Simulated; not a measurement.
# C6Au2KCr, a composed functional: a self-consistent calculation at fixed positions

Program: an electronic-structure code (development build), plane waves with its own PAW datasets. The cell is a known structure type with other elements put in, at an estimated volume. It was generated, and needn't be a real material.

## Input

Lengths are in Å, energies in eV and positions fractional. Keys for the starting density, mixing and convergence are left out.

```yaml
crystal:
  lattice:
    - [0.0, 3.859917, 3.859917]
    - [3.859917, 0.0, 3.859917]
    - [3.859917, 3.859917, 0.0]
  atoms:
    - { symbol: C, position: [0.78, 0.22, 0.22] }
    - { symbol: C, position: [0.22, 0.78, 0.22] }
    - { symbol: C, position: [0.22, 0.78, 0.78] }
    - { symbol: C, position: [0.78, 0.22, 0.78] }
    - { symbol: C, position: [0.22, 0.22, 0.78] }
    - { symbol: C, position: [0.78, 0.78, 0.22] }
    - { symbol: Au, position: [0.25, 0.25, 0.25] }
    - { symbol: Au, position: [0.75, 0.75, 0.75] }
    - { symbol: K, position: [0.5, 0.5, 0.5] }
    - { symbol: Cr, position: [0.0, 0.0, 0.0] }
kpoints:
  mp_grid: { grid: [4, 4, 4], shift: [0.0, 0.0, 0.0] }
magnetization:
  spin_polarized: false
scf:
  occupations: { method: fermi_dirac }
  lower_state_search: "off"
hamiltonian:
  pseudopotentials: { kind: paw }
  xc: { exchange: { slater: 0.66, rpbe: 0.34 }, correlation: lyp }
basis:
  ecutwfc: 420
```

## Result

- Free energy: -32030.9069 eV per cell, -3203.0907 eV per atom (its zero depends on the PAW datasets)
- Energy extrapolated to zero smearing: -32030.7618 eV per cell
- Valence electrons: 85
- k-points at the start of the run: 8
- Spin: not polarised

Electrons near each atom are the smooth valence density's integral over a sphere (radii in Å: C 1.06, Au 1.40, K 1.40, Cr 1.40). The spheres may overlap, only waves up to 11 Å⁻¹ are summed, and the values aren't ionic charges.

| Atom | Electrons |
|---|---|
| C 1 | 3.61 |
| C 2 | 3.61 |
| C 3 | 3.61 |
| C 4 | 3.61 |
| C 5 | 3.61 |
| C 6 | 3.61 |
| Au 7 | 17.63 |
| Au 8 | 17.63 |
| K 9 | 8.90 |
| Cr 10 | 17.36 |

Long-wave Fourier components of the smooth valence density, as its integral over the cell times exp(-iG·r), in electrons:

| h k l | d, Å | Re | Im |
|---|---|---|---|
| 0 1 0 | 4.457 | 8.13 | 0.00 |
| 1 0 0 | 4.457 | 8.13 | 0.00 |
| 0 0 1 | 4.457 | 8.13 | 0.00 |
| 1 1 1 | 4.457 | 8.13 | 0.00 |
| 1 1 0 | 3.860 | -4.83 | 0.00 |
| 0 1 1 | 3.860 | -4.83 | 0.00 |
| 1 0 1 | 3.860 | -4.83 | 0.00 |
| 0 1 -1 | 2.729 | 31.4 | 0.00 |
| 1 0 -1 | 2.729 | 31.4 | 0.00 |
| 1 -1 0 | 2.729 | 31.4 | 0.00 |
| 1 2 1 | 2.729 | 31.4 | 0.00 |
| 2 1 1 | 2.729 | 31.4 | 0.00 |
| 1 1 2 | 2.729 | 31.4 | 0.00 |
| 0 2 1 | 2.328 | 3.56 | 0.00 |

This state isn't known to be the ground state.
